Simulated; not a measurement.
# K2Sn2Sb2, PBE: a self-consistent calculation at fixed positions

Program: an electronic-structure code (development build), plane waves with its own PAW datasets. The cell is disordered. It was generated, and needn't be a real material.

## Input

Lengths are in Å, energies in eV and positions fractional. Keys for the starting density, mixing and convergence are left out.

```yaml
crystal:
  lattice:
    - [5.694302, -0.036276, -0.028948]
    - [0.157626, 6.68412, 1.20906]
    - [0.056057, -0.35233, 5.895247]
  atoms:
    - { symbol: K, position: [0.35835, 0.346936, 0.323523] }
    - { symbol: K, position: [0.852385, 0.966945, 0.536728] }
    - { symbol: Sn, position: [0.803103, 0.446723, 0.69294] }
    - { symbol: Sn, position: [0.223692, 0.980256, 0.999533] }
    - { symbol: Sb, position: [0.293965, 0.603109, 0.784442] }
    - { symbol: Sb, position: [0.856596, 0.624663, 0.142997] }
kpoints:
  mp_grid: { grid: [3, 3, 3], shift: [0.5, 0.0, 0.5] }
magnetization:
  spin_polarized: false
scf:
  occupations: { method: fermi_dirac }
  lower_state_search: "off"
hamiltonian:
  pseudopotentials: { kind: paw }
  xc: pbe
basis:
  ecutwfc: 420
```

## Result

- Free energy: -28093.2125 eV per cell, -4682.2021 eV per atom (its zero depends on the PAW datasets)
- Energy extrapolated to zero smearing: -28093.1652 eV per cell
- Valence electrons: 76
- k-points at the start of the run: 14
- Spin: not polarised

Electrons near each atom are the smooth valence density's integral over a sphere (radii in Å: K 1.40, Sn 1.40, Sb 1.40). The spheres may overlap, only waves up to 11 Å⁻¹ are summed, and the values aren't ionic charges.

| Atom | Electrons |
|---|---|
| K 1 | 7.86 |
| K 2 | 7.84 |
| Sn 3 | 12.14 |
| Sn 4 | 12.08 |
| Sb 5 | 13.01 |
| Sb 6 | 12.98 |

Long-wave Fourier components of the smooth valence density, as its integral over the cell times exp(-iG·r), in electrons:

| h k l | d, Å | Re | Im |
|---|---|---|---|
| 0 1 0 | 6.745 | -16.3 | 10.2 |
| 0 0 1 | 5.864 | 7.96 | 8.70 |
| 1 0 0 | 5.694 | 10.0 | -2.58 |
| 0 1 1 | 4.712 | 0.26 | 3.10 |
| 1 1 0 | 4.385 | 1.79 | -2.91 |
| 1 -1 0 | 4.318 | 2.48 | -15.4 |
| 0 1 -1 | 4.186 | 4.52 | 16.6 |
| 1 0 1 | 4.091 | 4.70 | -13.7 |
| 1 0 -1 | 4.079 | -0.40 | -12.2 |
| 1 1 1 | 3.654 | 2.05 | 5.29 |
| 1 -1 -1 | 3.607 | 7.10 | -0.38 |
| 1 1 -1 | 3.385 | -8.87 | -29.3 |
| 0 2 0 | 3.373 | 21.4 | -3.77 |
| 1 -1 1 | 3.360 | -15.1 | -27.2 |

This state isn't known to be the ground state.
